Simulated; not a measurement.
# O6N2CuTe, a composed functional: a self-consistent calculation at fixed positions

Program: an electronic-structure code (development build), plane waves with its own PAW datasets. The cell is a known structure type with other elements put in, at an estimated volume. It was generated, and needn't be a real material.

## Input

Lengths are in Å, energies in eV and positions fractional. Keys for the starting density, mixing and convergence are left out.

```yaml
crystal:
  lattice:
    - [0.0, 4.81781, 0.0]
    - [4.81781, 0.0, 0.0]
    - [2.408905, 2.408905, -3.755387]
  atoms:
    - { symbol: O, position: [0.206, 0.297, 0.0] }
    - { symbol: O, position: [0.297, 0.794, 0.0] }
    - { symbol: O, position: [0.794, 0.703, 0.0] }
    - { symbol: O, position: [0.703, 0.206, 0.0] }
    - { symbol: O, position: [0.28, 0.28, 0.44] }
    - { symbol: O, position: [0.72, 0.72, 0.56] }
    - { symbol: "N", position: [0.75, 0.25, 0.5] }
    - { symbol: "N", position: [0.25, 0.75, 0.5] }
    - { symbol: Cu, position: [0.0, 0.0, 0.0] }
    - { symbol: Te, position: [0.5, 0.5, 0.0] }
kpoints:
  mp_grid: { grid: [5, 5, 5], shift: [0.0, 0.0, 0.5] }
magnetization:
  spin_polarized: false
scf:
  occupations: { method: fermi_dirac }
  lower_state_search: "off"
hamiltonian:
  pseudopotentials: { kind: paw }
  xc: { exchange: pbe, correlation: lyp }
basis:
  ecutwfc: 420
```

## Result

- Free energy: -17744.9664 eV per cell, -1774.4966 eV per atom (its zero depends on the PAW datasets)
- Energy extrapolated to zero smearing: -17744.8486 eV per cell
- Valence electrons: 81
- k-points at the start of the run: 21
- Spin: not polarised

Electrons near each atom are the smooth valence density's integral over a sphere (radii in Å: O 0.95, N 1.02, Cu 1.40, Te 1.40). The spheres may overlap, only waves up to 11 Å⁻¹ are summed, and the values aren't ionic charges.

| Atom | Electrons |
|---|---|
| O 1 | 5.93 |
| O 2 | 5.93 |
| O 3 | 5.93 |
| O 4 | 5.93 |
| O 5 | 5.90 |
| O 6 | 5.90 |
| N 7 | 4.05 |
| N 8 | 4.05 |
| Cu 9 | 20.82 |
| Te 10 | 18.71 |

Long-wave Fourier components of the smooth valence density, as its integral over the cell times exp(-iG·r), in electrons:

| h k l | d, Å | Re | Im |
|---|---|---|---|
| 0 1 0 | 4.055 | 2.60 | 0.00 |
| 0 1 1 | 4.055 | 2.60 | 0.00 |
| 1 0 0 | 4.055 | 2.60 | 0.00 |
| 1 0 1 | 4.055 | 2.60 | 0.00 |
| 0 0 1 | 3.755 | 29.6 | 0.00 |
| 1 1 1 | 3.407 | 26.3 | 0.00 |
| 1 -1 0 | 3.407 | 26.3 | 0.00 |
| 1 1 0 | 2.523 | 17.7 | 0.00 |
| 1 1 2 | 2.523 | 17.7 | 0.00 |
| 1 -1 1 | 2.523 | 17.7 | 0.00 |
| 1 -1 -1 | 2.523 | 17.7 | 0.00 |
| 0 2 1 | 2.409 | 20.1 | 0.00 |
| 2 0 1 | 2.409 | 20.1 | 0.00 |
| 0 1 2 | 2.221 | 8.83 | 0.00 |

This state isn't known to be the ground state.
